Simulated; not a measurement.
# CoWO3, HSE06: a self-consistent calculation at fixed positions

Program: an electronic-structure code (development build), plane waves with its own PAW datasets. The cell is a known structure type with other elements put in, at an estimated volume. It was generated, and needn't be a real material.

## Input

Lengths are in Å, energies in eV and positions fractional. Keys for the starting density, mixing and convergence are left out.

```yaml
crystal:
  lattice:
    - [3.61188744, 0.0, 0.0]
    - [0.0, 3.61188744, 0.0]
    - [0.0, 0.0, 3.61188744]
  atoms:
    - { symbol: Co, position: [0.0, 0.0, 0.0] }
    - { symbol: W, position: [0.5, 0.5, 0.5] }
    - { symbol: O, position: [0.5, 0.5, 0.0] }
    - { symbol: O, position: [0.0, 0.5, 0.5] }
    - { symbol: O, position: [0.5, 0.0, 0.5] }
kpoints:
  mp_grid: { grid: [3, 3, 3], shift: [0, 0, 0] }
magnetization:
  spin_polarized: false
scf:
  occupations: { method: fermi_dirac }
hamiltonian:
  pseudopotentials: { kind: paw }
  xc: hse06
basis:
  ecutwfc: 420
```

## Result

The hybrid ran on the mesh above. Its free energy and density were then corrected to a 5×5×5 mesh, by adding the change that a PBE run showed between the two meshes.

- Free energy: -17204.9652 eV per cell, -3440.9930 eV per atom (its zero depends on the PAW datasets)
- Valence electrons: 49
- k-points at the start of the run: 4
- Spin: not polarised

Electrons near each atom are the smooth valence density's integral over a sphere (radii in Å: Co 1.39, W 1.40, O 0.95). The spheres may overlap, only waves up to 11 Å⁻¹ are summed, and the values aren't ionic charges.

| Atom | Electrons |
|---|---|
| Co 1 | 16.08 |
| W 2 | 15.14 |
| O 3 | 6.06 |
| O 4 | 6.06 |
| O 5 | 6.06 |

Long-wave Fourier components of the smooth valence density, as its integral over the cell times exp(-iG·r), in electrons:

| h k l | d, Å | Re | Im |
|---|---|---|---|
| 0 0 1 | 3.612 | 0.22 | 0.00 |
| 0 1 0 | 3.612 | 0.22 | 0.00 |
| 1 0 0 | 3.612 | 0.22 | 0.00 |
| 0 1 1 | 2.554 | 13.5 | 0.00 |
| 0 1 -1 | 2.554 | 13.5 | 0.00 |
| 1 0 1 | 2.554 | 13.5 | 0.00 |
| 1 0 -1 | 2.554 | 13.5 | 0.00 |
| 1 1 0 | 2.554 | 13.5 | 0.00 |
| 1 -1 0 | 2.554 | 13.5 | 0.00 |
| 1 1 1 | 2.085 | 15.6 | 0.00 |
| 1 1 -1 | 2.085 | 15.6 | 0.00 |
| 1 -1 1 | 2.085 | 15.6 | 0.00 |
| 1 -1 -1 | 2.085 | 15.6 | 0.00 |
| 0 0 2 | 1.806 | 20.1 | 0.00 |

This state isn't known to be the ground state.
